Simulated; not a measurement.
# PGe, r2SCAN: a self-consistent calculation at fixed positions

Program: an electronic-structure code (development build), plane waves with its own PAW datasets. The cell is a known structure type with other elements put in, at an estimated volume, with no exact symmetry. It was generated, and needn't be a real material.

## Input

Lengths are in Å, energies in eV and positions fractional. Keys for the starting density, mixing and convergence are left out.

```yaml
crystal:
  lattice:
    - [0.01107152, 2.63583201, 2.60349109]
    - [2.59695948, 0.02190468, 2.59265793]
    - [2.61188412, 2.63992348, 0.00697904]
  atoms:
    - { symbol: P, position: [0.24931, 0.251849, 0.241409] }
    - { symbol: Ge, position: [0.987771, 0.032623, 0.970295] }
kpoints:
  mp_grid: { grid: [6, 6, 6], shift: [0.0, 0.0, 0.0] }
magnetization:
  spin_polarized: false
scf:
  occupations: { method: tetrahedron }
  lower_state_search: "off"
hamiltonian:
  pseudopotentials: { kind: paw }
  xc: r2scan
basis:
  ecutwfc: 500
```

## Result

- Free energy: -5061.0265 eV per cell, -2530.5133 eV per atom (its zero depends on the PAW datasets)
- Valence electrons: 19
- k-points at the start of the run: 112
- Spin: not polarised

Electrons near each atom are the smooth valence density's integral over a sphere (radii in Å: P 1.39, Ge 1.40). The spheres may overlap, only waves up to 11 Å⁻¹ are summed, and the values aren't ionic charges.

| Atom | Electrons |
|---|---|
| P 1 | 5.01 |
| Ge 2 | 13.52 |

Long-wave Fourier components of the smooth valence density, as the integral over the cell of the density times exp(-iG·r), in electrons:

| h k l | d, Å | Re | Im |
|---|---|---|---|
| 1 1 1 | 3.025 | 9.60 | 2.38 |
| 0 0 1 | 3.014 | 9.61 | -0.01 |
| 1 0 0 | 3.008 | 9.65 | -1.06 |
| 0 1 0 | 2.992 | 9.43 | -3.75 |
| 1 0 1 | 2.627 | 7.36 | 2.26 |
| 0 1 1 | 2.599 | 7.64 | -0.21 |
| 1 1 0 | 2.595 | 7.57 | -1.13 |
| 1 1 2 | 1.857 | 6.80 | 1.68 |
| 2 1 1 | 1.852 | 6.92 | 0.93 |
| 0 1 -1 | 1.840 | 6.40 | -2.61 |
| 1 -1 0 | 1.838 | 6.65 | 1.89 |
| 1 0 -1 | 1.837 | 6.86 | -0.75 |
| 1 2 1 | 1.835 | 6.81 | -0.99 |
| 2 1 2 | 1.588 | 5.55 | 2.06 |

This state isn't known to be the ground state.
